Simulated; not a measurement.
# Mg3B6, PBE: a self-consistent calculation at fixed positions

Program: an electronic-structure code (development build), plane waves with its own PAW datasets. The cell is a slab in vacuum. It was generated, and needn't be a real material.

## Input

Lengths are in Å, energies in eV and positions fractional. Keys for the starting density, mixing and convergence are left out.

```yaml
crystal:
  lattice:
    - [3.147547, 0.0, 0.0]
    - [1.612416, 2.669769, 0.0]
    - [0.0, 0.0, 26.47432163]
  atoms:
    - { symbol: Mg, position: [0.047788, 0.974382, 0.32106583] }
    - { symbol: Mg, position: [0.893506, 0.899215, 0.46899189] }
    - { symbol: Mg, position: [0.844234, 0.896929, 0.60496254] }
    - { symbol: B, position: [0.23686, 0.27557, 0.38924792] }
    - { symbol: B, position: [0.161741, 0.305538, 0.53501855] }
    - { symbol: B, position: [0.070111, 0.28234, 0.67893417] }
    - { symbol: B, position: [0.650816, 0.577421, 0.38916812] }
    - { symbol: B, position: [0.535577, 0.561905, 0.53169582] }
    - { symbol: B, position: [0.450135, 0.574006, 0.67128102] }
kpoints:
  mp_grid: { grid: [7, 7, 1], shift: [0.0, 0.5, 0.0] }
magnetization:
  spin_polarized: false
scf:
  occupations: { method: fermi_dirac }
  lower_state_search: "off"
hamiltonian:
  pseudopotentials: { kind: paw }
  xc: pbe
efield:
  axis: 3
  dipole_correction: true
basis:
  ecutwfc: 420
```

## Result

- Free energy: -6704.8102 eV per cell, -744.9789 eV per atom (its zero depends on the PAW datasets)
- Energy extrapolated to zero smearing: -6704.7636 eV per cell
- Valence electrons: 48
- k-points at the start of the run: 25
- Spin: not polarised

Electrons near each atom are the smooth valence density's integral over a sphere (radii in Å: Mg 1.40, B 1.15). The spheres may overlap, only waves up to 11 Å⁻¹ are summed, and the values aren't ionic charges.

| Atom | Electrons |
|---|---|
| Mg 1 | 9.05 |
| Mg 2 | 9.16 |
| Mg 3 | 9.16 |
| B 4 | 3.13 |
| B 5 | 3.14 |
| B 6 | 2.85 |
| B 7 | 3.12 |
| B 8 | 3.15 |
| B 9 | 2.97 |

Long-wave Fourier components of the smooth valence density, as its integral over the cell times exp(-iG·r), in electrons:

| h k l | d, Å | Re | Im |
|---|---|---|---|
| 0 0 1 | 26.474 | -34.9 | -2.07 |
| 0 0 2 | 13.237 | 8.23 | 0.54 |
| 0 0 3 | 8.825 | 8.72 | 3.15 |
| 0 0 4 | 6.619 | -6.40 | -4.00 |
| 0 0 5 | 5.295 | -4.28 | -0.72 |
| 0 0 6 | 4.412 | 8.09 | 8.04 |
| 0 0 7 | 3.782 | -2.52 | -11.9 |
| 0 0 8 | 3.309 | -2.93 | 9.39 |
| 0 0 9 | 2.942 | 0.58 | -3.27 |
| 1 1 0 | 2.729 | 7.34 | 9.27 |
| 1 1 1 | 2.714 | -6.97 | -14.7 |
| 1 1 -1 | 2.714 | -0.27 | -3.57 |
| 1 0 0 | 2.694 | 14.4 | 6.14 |
| 1 0 1 | 2.680 | -13.7 | -10.8 |

This state isn't known to be the ground state.
